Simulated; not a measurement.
# SmAl2Si2, PBE: a self-consistent calculation at fixed positions

Program: an electronic-structure code (development build), plane waves with its own PAW datasets. The cell is disordered. It was generated, and needn't be a real material.

## Input

Lengths are in Å, energies in eV and positions fractional. Keys for the starting density, mixing and convergence are left out.

```yaml
crystal:
  lattice:
    - [5.294289, 0.126865, -0.510261]
    - [0.087918, 4.675501, 0.314052]
    - [0.828297, 0.272806, 4.456669]
  atoms:
    - { symbol: Sm, position: [0.519245, 0.486535, 0.462475] }
    - { symbol: Al, position: [0.059568, 0.087479, 0.494206] }
    - { symbol: Al, position: [0.349243, 0.034883, 0.006428] }
    - { symbol: Si, position: [0.910963, 0.28376, 0.985208] }
    - { symbol: Si, position: [0.781965, 0.798869, 0.896368] }
kpoints:
  mp_grid: { grid: [4, 4, 4], shift: [0.0, 0.5, 0.0] }
magnetization:
  spin_polarized: false
scf:
  occupations: { method: fermi_dirac }
  lower_state_search: "off"
hamiltonian:
  pseudopotentials: { kind: paw }
  xc: pbe
basis:
  ecutwfc: 420
```

## Result

- Free energy: -10586.8184 eV per cell, -2117.3637 eV per atom (its zero depends on the PAW datasets)
- Energy extrapolated to zero smearing: -10586.4139 eV per cell
- Valence electrons: 30
- k-points at the start of the run: 32
- Spin: not polarised

Electrons near each atom are the smooth valence density's integral over a sphere (radii in Å: Sm 1.40, Al 1.40, Si 1.40). The spheres may overlap, only waves up to 11 Å⁻¹ are summed, and the values aren't ionic charges.

| Atom | Electrons |
|---|---|
| Sm 1 | 13.69 |
| Al 2 | 2.15 |
| Al 3 | 2.08 |
| Si 4 | 3.38 |
| Si 5 | 3.35 |

Long-wave Fourier components of the smooth valence density, as the integral over the cell of the density times exp(-iG·r), in electrons:

| h k l | d, Å | Re | Im |
|---|---|---|---|
| 1 0 0 | 5.298 | -9.16 | 3.49 |
| 0 1 0 | 4.646 | -8.82 | -2.20 |
| 0 0 1 | 4.487 | -7.25 | -1.25 |
| 1 0 1 | 3.577 | 9.15 | 3.17 |
| 1 1 0 | 3.537 | 8.92 | -2.41 |
| 0 1 1 | 3.453 | 8.66 | 3.21 |
| 1 -1 0 | 3.451 | 10.6 | -1.40 |
| 1 0 -1 | 3.289 | 9.95 | -2.09 |
| 0 1 -1 | 3.041 | 9.24 | -1.54 |
| 1 1 1 | 3.011 | -9.82 | -2.76 |
| 1 -1 -1 | 2.788 | -7.44 | 3.33 |
| 1 -1 1 | 2.686 | -8.07 | 0.57 |
| 2 0 0 | 2.649 | 7.17 | -0.88 |
| 1 1 -1 | 2.592 | -7.33 | 2.01 |

This state isn't known to be the ground state. Spin polarisation was switched off, and a magnetic state may lie much lower.
